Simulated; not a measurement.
# H2Cr, a composed functional: a self-consistent calculation at fixed positions

Program: an electronic-structure code (development build), plane waves with its own PAW datasets. The cell is strained, with displaced atoms. It was generated, and needn't be a real material.

## Input

Lengths are in Å, energies in eV and positions fractional. Keys for the starting density, mixing and convergence are left out.

```yaml
crystal:
  lattice:
    - [-0.04454, 1.920116, 1.938116]
    - [1.966529, -0.023405, 1.916982]
    - [1.941505, 1.873958, 0.001618]
  atoms:
    - { symbol: H, position: [0.237631, 0.282768, 0.22661] }
    - { symbol: H, position: [0.737666, 0.757985, 0.764824] }
    - { symbol: Cr, position: [0.991171, 0.979112, 0.044149] }
kpoints:
  mp_grid: { grid: [5, 5, 6], shift: [0, 0, 0] }
magnetization:
  spin_polarized: false
scf:
  occupations: { method: fermi_dirac }
hamiltonian:
  pseudopotentials: { kind: paw }
  xc:
    exchange: pbe
    correlation: pbe
    exx: { coeff: 0.257, omega: 0.198 }
basis:
  ecutwfc: 420
```

## Result

The hybrid ran on the mesh above. Its free energy and density were then corrected to a 8×8×8 mesh, by adding the change that a PBE run showed between the two meshes.

- Free energy: -3406.8718 eV per cell, -1135.6239 eV per atom (its zero depends on the PAW datasets)
- Valence electrons: 16
- k-points at the start of the run: 76
- Spin: not polarised

Electrons near each atom are the smooth valence density's integral over a sphere (radii in Å: H 0.66, Cr 1.40). The spheres may overlap, only waves up to 11 Å⁻¹ are summed, and the values aren't ionic charges.

| Atom | Electrons |
|---|---|
| H 1 | 0.87 |
| H 2 | 0.87 |
| Cr 3 | 14.67 |

Long-wave Fourier components of the smooth valence density, as the integral over the cell of the density times exp(-iG·r), in electrons:

| h k l | d, Å | Re | Im |
|---|---|---|---|
| 1 0 0 | 2.279 | 7.52 | 0.41 |
| 0 1 0 | 2.246 | 7.25 | 0.99 |
| 1 1 1 | 2.211 | 7.19 | -0.66 |
| 0 0 1 | 2.208 | 7.11 | -2.00 |
| 0 1 1 | 1.975 | 5.56 | -0.86 |
| 1 1 0 | 1.927 | 5.36 | 1.23 |
| 1 0 1 | 1.908 | 5.27 | -1.48 |
| 1 -1 0 | 1.397 | 4.38 | -0.18 |
| 1 0 -1 | 1.386 | 4.12 | 1.27 |
| 1 2 1 | 1.373 | 4.21 | 0.07 |
| 2 1 1 | 1.363 | 4.20 | -0.10 |
| 1 1 2 | 1.348 | 3.84 | -1.29 |
| 0 1 -1 | 1.348 | 3.79 | 1.36 |
| 1 -1 -1 | 1.201 | 2.81 | 0.58 |

This state isn't known to be the ground state. Spin polarisation was switched off, and a magnetic state may lie much lower.
